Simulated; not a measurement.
# V2F4, PBE: a self-consistent calculation at fixed positions

Program: an electronic-structure code (development build), plane waves with its own PAW datasets. The cell is a known structure type with other elements put in, at an estimated volume. It was generated, and needn't be a real material.

## Input

Lengths are in Å, energies in eV and positions fractional. Keys for the starting density, mixing and convergence are left out.

```yaml
crystal:
  lattice:
    - [5.00510801, 0.0, 0.0]
    - [0.0, 5.00510801, 0.0]
    - [0.0, 0.0, 3.29011614]
  atoms:
    - { symbol: V, position: [0.0, 0.0, 0.0], spin: 3.0 }
    - { symbol: V, position: [0.5, 0.5, 0.5], spin: 3.0 }
    - { symbol: F, position: [0.304, 0.304, 0.0] }
    - { symbol: F, position: [0.696, 0.696, 0.0] }
    - { symbol: F, position: [0.804, 0.196, 0.5] }
    - { symbol: F, position: [0.196, 0.804, 0.5] }
kpoints:
  mp_grid: { grid: [4, 4, 6], shift: [0.5, 0.5, 0.0] }
magnetization:
  spin_polarized: true
scf:
  occupations: { method: fermi_dirac, width: 0.018 }
hamiltonian:
  pseudopotentials: { kind: paw }
  xc: pbe
basis:
  ecutwfc: 420
```

## Result

- Free energy: -9061.7497 eV per cell, -1510.2916 eV per atom (its zero depends on the PAW datasets)
- Energy extrapolated to zero smearing: -9061.7497 eV per cell
- Valence electrons: 54
- k-points at the start of the run: 12
- Spin: collinear
- Total spin moment of the cell: about 6.0 μB

Electrons near each atom are the smooth valence density's integral over a sphere (radii in Å: V 1.40, F 0.96). The spheres may overlap, only waves up to 11 Å⁻¹ are summed, and the values aren't ionic charges. The spin moments are the program's own, from other spheres that don't overlap.

| Atom | Electrons | Spin moment, μB |
|---|---|---|
| V 1 | 11.98 | 2.32 |
| V 2 | 11.98 | 2.32 |
| F 3 | 6.71 | 0.02 |
| F 4 | 6.71 | 0.02 |
| F 5 | 6.71 | 0.02 |
| F 6 | 6.71 | 0.02 |

Long-wave Fourier components of the smooth valence density, as its integral over the cell times exp(-iG·r), in electrons:

| h k l | d, Å | Re | Im |
|---|---|---|---|
| 1 1 0 | 3.539 | 21.0 | 0.00 |
| 1 -1 0 | 3.539 | 21.0 | 0.00 |
| 0 1 1 | 2.749 | 8.82 | 0.00 |
| 0 1 -1 | 2.749 | 8.82 | 0.00 |
| 1 0 1 | 2.749 | 8.82 | 0.00 |
| 1 0 -1 | 2.749 | 8.82 | 0.00 |
| 0 2 0 | 2.503 | -0.52 | 0.00 |
| 2 0 0 | 2.503 | -0.52 | 0.00 |
| 1 1 1 | 2.410 | -16.9 | 0.00 |
| 1 1 -1 | 2.410 | -16.9 | 0.00 |
| 1 -1 1 | 2.410 | 16.9 | 0.00 |
| 1 -1 -1 | 2.410 | 16.9 | 0.00 |
| 1 2 0 | 2.238 | 10.6 | 0.00 |
| 1 -2 0 | 2.238 | -10.6 | 0.00 |

This state isn't known to be the ground state.
